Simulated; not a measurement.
# Re4S8, a composed functional: a self-consistent calculation at fixed positions

Program: an electronic-structure code (development build), plane waves with its own PAW datasets. The cell is a known structure type with other elements put in, at an estimated volume. It was generated, and needn't be a real material.

## Input

Lengths are in Å, energies in eV and positions fractional. Keys for the starting density, mixing and convergence are left out.

```yaml
crystal:
  lattice:
    - [4.4563679, 0.0, 0.0]
    - [0.0, 7.87553058, 0.0]
    - [-2.22712673, 0.0, 5.65968727]
  atoms:
    - { symbol: Re, position: [0.3549, 0.34041, 0.19965] }
    - { symbol: Re, position: [0.6451, 0.84041, 0.30035] }
    - { symbol: Re, position: [0.6451, 0.65959, 0.80035] }
    - { symbol: Re, position: [0.3549, 0.15959, 0.69965] }
    - { symbol: S, position: [0.194, 0.038, 0.0311] }
    - { symbol: S, position: [0.806, 0.538, 0.4689] }
    - { symbol: S, position: [0.806, 0.962, 0.9689] }
    - { symbol: S, position: [0.194, 0.462, 0.5311] }
    - { symbol: S, position: [0.259, 0.6381, 0.024] }
    - { symbol: S, position: [0.741, 0.1381, 0.476] }
    - { symbol: S, position: [0.741, 0.3619, 0.976] }
    - { symbol: S, position: [0.259, 0.8619, 0.524] }
kpoints:
  mp_grid: { grid: [4, 3, 3], shift: [0.5, 0.0, 0.5] }
magnetization:
  spin_polarized: false
scf:
  occupations: { method: gaussian, width: 0.2966 }
  lower_state_search: "off"
hamiltonian:
  pseudopotentials: { kind: paw }
  xc: { exchange: { rpw86: 0.88, b88: 0.12 }, correlation: vwn5 }
basis:
  ecutwfc: 420
```

## Result

- Free energy: -51552.0787 eV per cell, -4296.0066 eV per atom (its zero depends on the PAW datasets)
- Energy extrapolated to zero smearing: -51551.8232 eV per cell
- Valence electrons: 108
- k-points at the start of the run: 12
- Spin: not polarised

Electrons near each atom are the smooth valence density's integral over a sphere (radii in Å: Re 1.40, S 1.32). The spheres may overlap, only waves up to 11 Å⁻¹ are summed, and the values aren't ionic charges.

| Atom | Electrons |
|---|---|
| Re 1 | 13.53 |
| Re 2 | 13.53 |
| Re 3 | 13.53 |
| Re 4 | 13.53 |
| S 5 | 6.15 |
| S 6 | 6.15 |
| S 7 | 6.15 |
| S 8 | 6.15 |
| S 9 | 5.51 |
| S 10 | 5.51 |
| S 11 | 5.51 |
| S 12 | 5.51 |

Long-wave Fourier components of the smooth valence density, as its integral over the cell times exp(-iG·r), in electrons:

| h k l | d, Å | Re | Im |
|---|---|---|---|
| 0 1 1 | 4.596 | -2.53 | 0.00 |
| 0 1 -1 | 4.596 | -2.53 | 0.00 |
| 1 0 0 | 4.147 | -21.9 | 0.00 |
| 0 2 0 | 3.938 | -6.87 | 0.00 |
| 1 1 0 | 3.669 | -18.8 | 0.00 |
| 1 -1 0 | 3.669 | 18.8 | 0.00 |
| 1 1 -1 | 3.669 | -5.76 | 0.00 |
| 1 -1 -1 | 3.669 | -5.76 | 0.00 |
| 0 2 1 | 3.232 | 27.7 | 0.00 |
| 0 2 -1 | 3.232 | -27.7 | 0.00 |
| 1 0 -2 | 2.879 | 39.2 | 0.00 |
| 1 2 0 | 2.856 | 11.0 | 0.00 |
| 1 -2 0 | 2.856 | 11.0 | 0.00 |
| 1 2 -1 | 2.855 | 10.2 | 0.00 |

This state isn't known to be the ground state.
